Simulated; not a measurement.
# GeAuMg, a composed functional: a self-consistent calculation at fixed positions

Program: an electronic-structure code (development build), plane waves with its own PAW datasets. The cell is a known structure type with other elements put in, then strained and with its atoms displaced. It was generated, and needn't be a real material.

## Input

Lengths are in Å, energies in eV and positions fractional. Keys for the starting density, mixing and convergence are left out.

```yaml
crystal:
  lattice:
    - [-0.016456, 3.023687, 3.025228]
    - [3.07983, -0.020008, 3.028781]
    - [3.0262, 2.97361, 0.033622]
  atoms:
    - { symbol: Ge, position: [0.002217, 0.054022, 0.974567] }
    - { symbol: Au, position: [0.273282, 0.216936, 0.258184] }
    - { symbol: Mg, position: [0.503665, 0.529086, 0.514598] }
kpoints:
  mp_grid: { grid: [3, 3, 3], shift: [0, 0, 0] }
magnetization:
  spin_polarized: false
scf:
  occupations: { method: fermi_dirac, width: 0.1196 }
hamiltonian:
  pseudopotentials: { kind: paw }
  xc: { preset: r2scan0, exx: 0.256 }
basis:
  ecutwfc: 500
```

## Result

The hybrid ran on the mesh above. Its free energy and density were then corrected to a 5×5×5 mesh, by adding the change that an r2SCAN run showed between the two meshes.

- Free energy: -19389.3362 eV per cell, -6463.1121 eV per atom (its zero depends on the PAW datasets)
- Valence electrons: 43
- k-points at the start of the run: 14
- Spin: not polarised

Electrons near each atom are the smooth valence density's integral over a sphere (radii in Å: Ge 1.40, Au 1.40, Mg 1.40). The spheres may overlap, only waves up to 11 Å⁻¹ are summed, and the values aren't ionic charges.

| Atom | Electrons |
|---|---|
| Ge 1 | 13.06 |
| Au 2 | 18.26 |
| Mg 3 | 9.20 |

Long-wave Fourier components of the smooth valence density, as its integral over the cell times exp(-iG·r), in electrons:

| h k l | d, Å | Re | Im |
|---|---|---|---|
| 0 1 0 | 3.523 | 5.24 | -15.1 |
| 1 0 0 | 3.519 | 0.98 | -13.1 |
| 1 1 1 | 3.493 | 2.90 | 13.4 |
| 0 0 1 | 3.442 | 2.11 | -10.7 |
| 0 1 1 | 3.060 | 4.68 | -5.57 |
| 1 1 0 | 3.010 | 4.27 | -5.52 |
| 1 0 1 | 3.008 | 5.07 | 2.90 |
| 1 -1 0 | 2.171 | 20.8 | 0.68 |
| 1 2 1 | 2.159 | 19.7 | -5.00 |
| 2 1 1 | 2.139 | 20.9 | -4.52 |
| 1 0 -1 | 2.133 | 21.2 | -1.63 |
| 1 1 2 | 2.121 | 20.8 | -2.84 |
| 0 1 -1 | 2.117 | 20.0 | -2.22 |
| 0 2 1 | 1.856 | -1.16 | 4.64 |

This state isn't known to be the ground state.
